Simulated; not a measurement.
# Lu2Si2O7, a composed functional: a self-consistent calculation at fixed positions

Program: an electronic-structure code (development build), plane waves with its own PAW datasets. The cell is a known structure type with other elements put in, at an estimated volume, with no exact symmetry. It was generated, and needn't be a real material.

## Input

Lengths are in Å, energies in eV and positions fractional. Keys for the starting density, mixing and convergence are left out.

```yaml
crystal:
  lattice:
    - [3.38957225, 4.38538074, 0.00376926]
    - [3.4098516, -4.40090126, -0.00868196]
    - [0.98749562, -0.00874129, -4.57317273]
  atoms:
    - { symbol: Lu, position: [0.315711, 0.715411, 0.994096] }
    - { symbol: Lu, position: [0.674474, 0.310693, 0.018198] }
    - { symbol: Si, position: [0.21946, 0.237992, 0.598023] }
    - { symbol: Si, position: [0.789088, 0.797792, 0.402848] }
    - { symbol: O, position: [0.00519, 0.008478, 0.483191] }
    - { symbol: O, position: [0.380851, 0.388567, 0.284106] }
    - { symbol: O, position: [0.614454, 0.61477, 0.721759] }
    - { symbol: O, position: [0.390632, 0.081597, 0.789359] }
    - { symbol: O, position: [0.942314, 0.642683, 0.195733] }
    - { symbol: O, position: [0.612659, 0.920261, 0.211219] }
    - { symbol: O, position: [0.104111, 0.385042, 0.754526] }
kpoints:
  mp_grid: { grid: [4, 4, 4], shift: [0.0, 0.0, 0.0] }
magnetization:
  spin_polarized: false
scf:
  occupations: { method: tetrahedron }
  lower_state_search: "off"
hamiltonian:
  pseudopotentials: { kind: paw }
  xc: { exchange: r2scan, correlation: pbesol }
basis:
  ecutwfc: 500
```

## Result

- Free energy: -34801.9349 eV per cell, -3163.8123 eV per atom (its zero depends on the PAW datasets)
- Valence electrons: 100
- k-points at the start of the run: 36
- Spin: not polarised

Electrons near each atom are the smooth valence density's integral over a sphere (radii in Å: Lu 1.40, Si 1.40, O 0.95). The spheres may overlap, only waves up to 11 Å⁻¹ are summed, and the values aren't ionic charges.

| Atom | Electrons |
|---|---|
| Lu 1 | 23.21 |
| Lu 2 | 23.06 |
| Si 3 | 8.03 |
| Si 4 | 6.99 |
| O 5 | 6.02 |
| O 6 | 5.98 |
| O 7 | 5.90 |
| O 8 | 5.93 |
| O 9 | 5.91 |
| O 10 | 5.96 |
| O 11 | 6.09 |

Long-wave Fourier components of the smooth valence density, as the integral over the cell of the density times exp(-iG·r), in electrons:

| h k l | d, Å | Re | Im |
|---|---|---|---|
| 0 1 0 | 5.310 | -12.6 | 1.37 |
| 1 0 0 | 5.290 | -19.0 | -2.29 |
| 0 0 1 | 4.572 | 34.9 | -1.78 |
| 1 -1 0 | 4.393 | -16.3 | -2.45 |
| 0 1 1 | 3.801 | -9.88 | 1.82 |
| 1 0 1 | 3.786 | -12.0 | -0.26 |
| 1 1 0 | 3.323 | 21.1 | 0.39 |
| 1 0 -1 | 3.205 | -26.9 | 0.67 |
| 0 1 -1 | 3.205 | -16.8 | 3.34 |
| 1 -1 -1 | 3.172 | -33.3 | -5.34 |
| 1 -1 1 | 3.163 | -37.5 | -3.80 |
| 1 1 1 | 3.008 | 40.7 | -3.72 |
| 1 -2 0 | 2.684 | 21.8 | 5.36 |
| 2 -1 0 | 2.676 | 27.3 | 3.60 |

This state isn't known to be the ground state.
